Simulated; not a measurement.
# Ba3Tm4Si9, a composed functional +U: a self-consistent calculation at fixed positions

Program: an electronic-structure code (development build), plane waves with its own PAW datasets. The cell is a known structure type with other elements put in, at an estimated volume. It was generated, and needn't be a real material.

## Input

Lengths are in Å, energies in eV and positions fractional. Keys for the starting density, mixing and convergence are left out.

```yaml
crystal:
  lattice:
    - [6.490249, 0.0, 0.0]
    - [-3.245125, 5.620721, 0.0]
    - [-3.245125, 1.873574, 8.924045]
  atoms:
    - { symbol: Ba, position: [0.0, 0.0, 0.0] }
    - { symbol: Ba, position: [0.1626, 0.8374, 0.4878] }
    - { symbol: Ba, position: [0.5725, 0.4275, 0.7175] }
    - { symbol: Tm, position: [0.4244, 0.5756, 0.2732] }
    - { symbol: Tm, position: [0.8622, 0.1378, 0.5866] }
    - { symbol: Tm, position: [0.737, 0.263, 0.211] }
    - { symbol: Tm, position: [0.2974, 0.7026, 0.8922] }
    - { symbol: Si, position: [0.156, 0.419, 0.738] }
    - { symbol: Si, position: [0.581, 0.999, 0.738] }
    - { symbol: Si, position: [0.001, 0.844, 0.738] }
    - { symbol: Si, position: [0.115, 0.271, 0.408] }
    - { symbol: Si, position: [0.729, 0.436, 0.408] }
    - { symbol: Si, position: [0.564, 0.885, 0.408] }
    - { symbol: Si, position: [0.052, 0.411, 0.09] }
    - { symbol: Si, position: [0.589, 0.551, 0.09] }
    - { symbol: Si, position: [0.449, 0.948, 0.09] }
kpoints:
  mp_grid: { grid: [3, 3, 2], shift: [0.0, 0.0, 0.5] }
magnetization:
  spin_polarized: false
scf:
  occupations: { method: fermi_dirac }
hamiltonian:
  pseudopotentials: { kind: paw }
  xc: { exchange: r2scan, correlation: pbesol }
  hubbard:
    projectors: all-electron-ortho-atomic
    sites: [{ species: Tm, l: f, u_eff: 5.33 }]
basis:
  ecutwfc: 500
```

## Result

- Free energy: -75405.7977 eV per cell, -4712.8624 eV per atom (its zero depends on the PAW datasets)
- Energy extrapolated to zero smearing: -75405.6250 eV per cell
- Valence electrons: 158
- k-points at the start of the run: 9
- Spin: not polarised

Electrons near each atom are the smooth valence density's integral over a sphere (radii in Å: Ba 1.40, Tm 1.40, Si 1.40). The spheres may overlap, only waves up to 11 Å⁻¹ are summed, and the values aren't ionic charges.

| Atom | Electrons |
|---|---|
| Ba 1 | 7.58 |
| Ba 2 | 7.65 |
| Ba 3 | 7.55 |
| Tm 4 | 21.76 |
| Tm 5 | 21.87 |
| Tm 6 | 21.76 |
| Tm 7 | 21.67 |
| Si 8 | 3.69 |
| Si 9 | 3.69 |
| Si 10 | 3.69 |
| Si 11 | 3.62 |
| Si 12 | 3.62 |
| Si 13 | 3.62 |
| Si 14 | 3.65 |
| Si 15 | 3.64 |
| Si 16 | 3.64 |

Eigenvalues of the Hubbard occupation matrices (for one spin):

- Tm 4 4f: 0.16 0.99 0.99 0.99 0.99 1.00 1.00
- Tm 5 4f: 0.07 0.99 0.99 0.99 1.00 1.00 1.00
- Tm 6 4f: 0.16 0.99 0.99 0.99 0.99 1.00 1.00
- Tm 7 4f: 0.07 0.99 0.99 0.99 1.00 1.00 1.00

Long-wave Fourier components of the smooth valence density, as its integral over the cell times exp(-iG·r), in electrons:

| h k l | d, Å | Re | Im |
|---|---|---|---|
| 0 0 1 | 8.924 | -2.03 | -10.7 |
| 1 0 0 | 5.501 | -9.34 | 4.84 |
| 0 1 0 | 5.501 | -9.35 | -4.83 |
| 1 -1 -1 | 5.501 | -9.35 | -4.84 |
| 0 1 1 | 5.182 | -23.1 | 37.7 |
| 1 0 -1 | 5.182 | -23.1 | -37.7 |
| 1 -1 0 | 5.182 | -23.1 | 37.7 |
| 0 0 2 | 4.462 | -16.7 | -4.22 |
| 1 0 1 | 4.304 | 2.22 | 1.06 |
| 1 -1 -2 | 4.304 | 2.24 | -1.08 |
| 0 1 -1 | 4.304 | 2.21 | -1.09 |
| 1 0 -2 | 3.877 | -9.12 | 5.96 |
| 1 -1 1 | 3.877 | -9.11 | -5.94 |
| 0 1 2 | 3.877 | -9.11 | -5.96 |

This state isn't known to be the ground state.
